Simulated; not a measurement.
# Sr2Zn2S2O2, r2SCAN: a self-consistent calculation at fixed positions

Program: an electronic-structure code (development build), plane waves with its own PAW datasets. The cell is a known structure type with other elements put in, at an estimated volume. It was generated, and needn't be a real material.

## Input

Lengths are in Å, energies in eV and positions fractional. Keys for the starting density, mixing and convergence are left out.

```yaml
crystal:
  lattice:
    - [3.889993, 0.0, 0.0]
    - [1.944997, -6.310402, 0.0]
    - [0.0, 0.0, -6.00647]
  atoms:
    - { symbol: Sr, position: [0.39205, 0.2159, 0.75] }
    - { symbol: Sr, position: [0.60795, 0.7841, 0.25] }
    - { symbol: Zn, position: [0.09778, 0.80444, 0.75] }
    - { symbol: Zn, position: [0.90222, 0.19556, 0.25] }
    - { symbol: S, position: [0.69394, 0.61212, 0.75] }
    - { symbol: S, position: [0.30606, 0.38788, 0.25] }
    - { symbol: O, position: [0.0, 0.0, 0.0] }
    - { symbol: O, position: [0.0, 0.0, 0.5] }
kpoints:
  mp_grid: { grid: [5, 3, 3], shift: [0.0, 0.5, 0.5] }
magnetization:
  spin_polarized: false
scf:
  occupations: { method: cold, width: 0.0258 }
  lower_state_search: "off"
hamiltonian:
  pseudopotentials: { kind: paw }
  xc: r2scan
basis:
  ecutwfc: 500
```

## Result

- Free energy: -16721.2882 eV per cell, -2090.1610 eV per atom (its zero depends on the PAW datasets)
- Energy extrapolated to zero smearing: -16721.2882 eV per cell
- Valence electrons: 68
- k-points at the start of the run: 16
- Spin: not polarised

Electrons near each atom are the smooth valence density's integral over a sphere (radii in Å: Sr 1.40, Zn 1.40, S 1.32, O 0.95). The spheres may overlap, only waves up to 11 Å⁻¹ are summed, and the values aren't ionic charges.

| Atom | Electrons |
|---|---|
| Sr 1 | 7.98 |
| Sr 2 | 7.98 |
| Zn 3 | 11.85 |
| Zn 4 | 11.85 |
| S 5 | 5.45 |
| S 6 | 5.45 |
| O 7 | 5.70 |
| O 8 | 5.70 |

Long-wave Fourier components of the smooth valence density, as the integral over the cell of the density times exp(-iG·r), in electrons:

| h k l | d, Å | Re | Im |
|---|---|---|---|
| 0 1 0 | 6.310 | 14.3 | 0.00 |
| 0 1 1 | 4.351 | -11.3 | 0.00 |
| 0 1 -1 | 4.351 | 11.3 | 0.00 |
| 1 1 0 | 3.717 | 14.0 | 0.00 |
| 1 0 0 | 3.717 | 14.0 | 0.00 |
| 1 1 1 | 3.161 | -10.6 | 0.00 |
| 1 1 -1 | 3.161 | 10.6 | 0.00 |
| 1 0 1 | 3.161 | 10.6 | 0.00 |
| 1 0 -1 | 3.161 | -10.6 | 0.00 |
| 0 2 0 | 3.155 | -11.9 | 0.00 |
| 0 0 2 | 3.003 | -22.1 | 0.00 |
| 1 2 0 | 2.856 | 12.6 | 0.00 |
| 1 -1 0 | 2.856 | 12.6 | 0.00 |
| 0 2 1 | 2.793 | -1.98 | 0.00 |

This state isn't known to be the ground state.
